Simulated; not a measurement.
# SBeO4, PBEsol: a self-consistent calculation at fixed positions

Program: an electronic-structure code (development build), plane waves with its own PAW datasets. The cell is strained, with displaced atoms. It was generated, and needn't be a real material.

## Input

Lengths are in Å, energies in eV and positions fractional. Keys for the starting density, mixing and convergence are left out.

```yaml
crystal:
  lattice:
    - [-0.102719, 4.558098, -0.009454]
    - [4.504358, -0.102719, 0.151363]
    - [2.084516, 2.234953, -3.437153]
  atoms:
    - { symbol: S, position: [0.98773, 0.97767, 0.013929] }
    - { symbol: Be, position: [0.748971, 0.264925, 0.495064] }
    - { symbol: O, position: [0.368722, 0.005226, 0.706781] }
    - { symbol: O, position: [0.010072, 0.088189, 0.286874] }
    - { symbol: O, position: [0.887605, 0.260863, 0.743031] }
    - { symbol: O, position: [0.737787, 0.62689, 0.276457] }
kpoints:
  mp_grid: { grid: [5, 5, 5], shift: [0.0, 0.5, 0.0] }
magnetization:
  spin_polarized: false
scf:
  occupations: { method: fermi_dirac }
  lower_state_search: "off"
hamiltonian:
  pseudopotentials: { kind: paw }
  xc: pbesol
basis:
  ecutwfc: 420
```

## Result

- Free energy: -3218.5833 eV per cell, -536.4306 eV per atom (its zero depends on the PAW datasets)
- Energy extrapolated to zero smearing: -3218.5833 eV per cell
- Valence electrons: 32
- k-points at the start of the run: 63
- Spin: not polarised

Electrons near each atom are the smooth valence density's integral over a sphere (radii in Å: S 1.32, Be 1.31, O 0.95). The spheres may overlap, only waves up to 11 Å⁻¹ are summed, and the values aren't ionic charges.

| Atom | Electrons |
|---|---|
| S 1 | 8.54 |
| Be 2 | 5.21 |
| O 3 | 5.84 |
| O 4 | 5.85 |
| O 5 | 5.81 |
| O 6 | 5.98 |

Long-wave Fourier components of the smooth valence density, as the integral over the cell of the density times exp(-iG·r), in electrons:

| h k l | d, Å | Re | Im |
|---|---|---|---|
| 0 1 0 | 3.902 | 8.54 | -4.65 |
| 1 0 1 | 3.822 | 7.64 | -4.67 |
| 1 0 0 | 3.815 | 8.07 | 5.21 |
| 0 1 1 | 3.673 | 7.27 | 4.85 |
| 0 0 1 | 3.502 | -1.32 | -0.21 |
| 1 -1 0 | 3.273 | 3.30 | -1.20 |
| 1 1 1 | 3.129 | 3.04 | 1.49 |
| 1 -1 1 | 2.453 | 0.55 | -10.8 |
| 1 1 0 | 2.387 | 1.69 | -10.3 |
| 1 -1 -1 | 2.334 | 1.62 | 11.4 |
| 1 1 2 | 2.283 | 1.29 | 11.1 |
| 2 0 1 | 2.277 | -6.51 | -0.53 |
| 0 2 1 | 2.247 | -6.46 | -0.01 |
| 0 1 -1 | 2.131 | -4.24 | -2.01 |

This state isn't known to be the ground state.
